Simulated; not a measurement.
# Be4Ge6Lu6, PBE: a self-consistent calculation at fixed positions

Program: an electronic-structure code (development build), plane waves with its own PAW datasets. The cell is a known structure type with other elements put in, then strained and with its atoms displaced. It was generated, and needn't be a real material.

## Input

Lengths are in Å, energies in eV and positions fractional. Keys for the starting density, mixing and convergence are left out.

```yaml
crystal:
  lattice:
    - [3.804772, -0.005552, 0.020844]
    - [1.909732, -4.982694, 0.007067]
    - [-0.073981, -0.009001, -13.680692]
  atoms:
    - { symbol: Be, position: [0.73428, 0.586916, 0.928222] }
    - { symbol: Be, position: [0.255444, 0.437288, 0.41906] }
    - { symbol: Be, position: [0.311977, 0.42319, 0.086722] }
    - { symbol: Be, position: [0.722942, 0.569401, 0.583846] }
    - { symbol: Ge, position: [0.153386, 0.735472, 0.955495] }
    - { symbol: Ge, position: [0.864812, 0.256372, 0.455055] }
    - { symbol: Ge, position: [0.901349, 0.243608, 0.043931] }
    - { symbol: Ge, position: [0.119884, 0.733299, 0.540661] }
    - { symbol: Lu, position: [0.423935, 0.146056, 0.88172] }
    - { symbol: Lu, position: [0.548652, 0.869596, 0.396637] }
    - { symbol: Lu, position: [0.53987, 0.903299, 0.105008] }
    - { symbol: Lu, position: [0.42117, 0.169058, 0.605038] }
    - { symbol: Lu, position: [0.15295, 0.717924, 0.761573] }
    - { symbol: Lu, position: [0.891107, 0.283532, 0.24888] }
    - { symbol: Ge, position: [0.827858, 0.346268, 0.757101] }
    - { symbol: Ge, position: [0.125495, 0.679203, 0.244231] }
kpoints:
  mp_grid: { grid: [5, 4, 2], shift: [0.5, 0.0, 0.5] }
magnetization:
  spin_polarized: false
scf:
  occupations: { method: fermi_dirac }
  lower_state_search: "off"
hamiltonian:
  pseudopotentials: { kind: paw }
  xc: pbe
basis:
  ecutwfc: 420
```

## Result

- Free energy: -114540.8712 eV per cell, -7158.8045 eV per atom (its zero depends on the PAW datasets)
- Energy extrapolated to zero smearing: -114540.7291 eV per cell
- Valence electrons: 242
- k-points at the start of the run: 20
- Spin: not polarised

Electrons near each atom are the smooth valence density's integral over a sphere (radii in Å: Be 1.31, Ge 1.40, Lu 1.40). The spheres may overlap, only waves up to 11 Å⁻¹ are summed, and the values aren't ionic charges.

| Atom | Electrons |
|---|---|
| Be 1 | 2.44 |
| Be 2 | 2.33 |
| Be 3 | 2.26 |
| Be 4 | 2.29 |
| Ge 5 | 13.52 |
| Ge 6 | 13.47 |
| Ge 7 | 13.48 |
| Ge 8 | 13.46 |
| Lu 9 | 23.10 |
| Lu 10 | 23.07 |
| Lu 11 | 23.15 |
| Lu 12 | 23.03 |
| Lu 13 | 23.16 |
| Lu 14 | 23.08 |
| Ge 15 | 13.32 |
| Ge 16 | 13.17 |

Long-wave Fourier components of the smooth valence density, as its integral over the cell times exp(-iG·r), in electrons:

| h k l | d, Å | Re | Im |
|---|---|---|---|
| 0 0 1 | 13.680 | 1.56 | 1.26 |
| 0 0 2 | 6.840 | -4.52 | 4.21 |
| 0 1 0 | 4.980 | 27.6 | -6.81 |
| 0 1 1 | 4.681 | 8.58 | -5.57 |
| 0 1 -1 | 4.678 | -0.81 | 7.04 |
| 0 0 3 | 4.560 | -13.2 | -2.99 |
| 0 1 2 | 4.029 | 20.4 | -0.48 |
| 0 1 -2 | 4.023 | 32.7 | 1.81 |
| 1 1 0 | 3.558 | -9.20 | -0.61 |
| 1 0 0 | 3.551 | -2.67 | -10.8 |
| 1 1 -1 | 3.451 | 39.4 | -6.65 |
| 1 0 -1 | 3.446 | -32.4 | 2.33 |
| 1 1 1 | 3.435 | -37.4 | 3.20 |
| 1 0 1 | 3.428 | 35.7 | -10.2 |

This state isn't known to be the ground state.
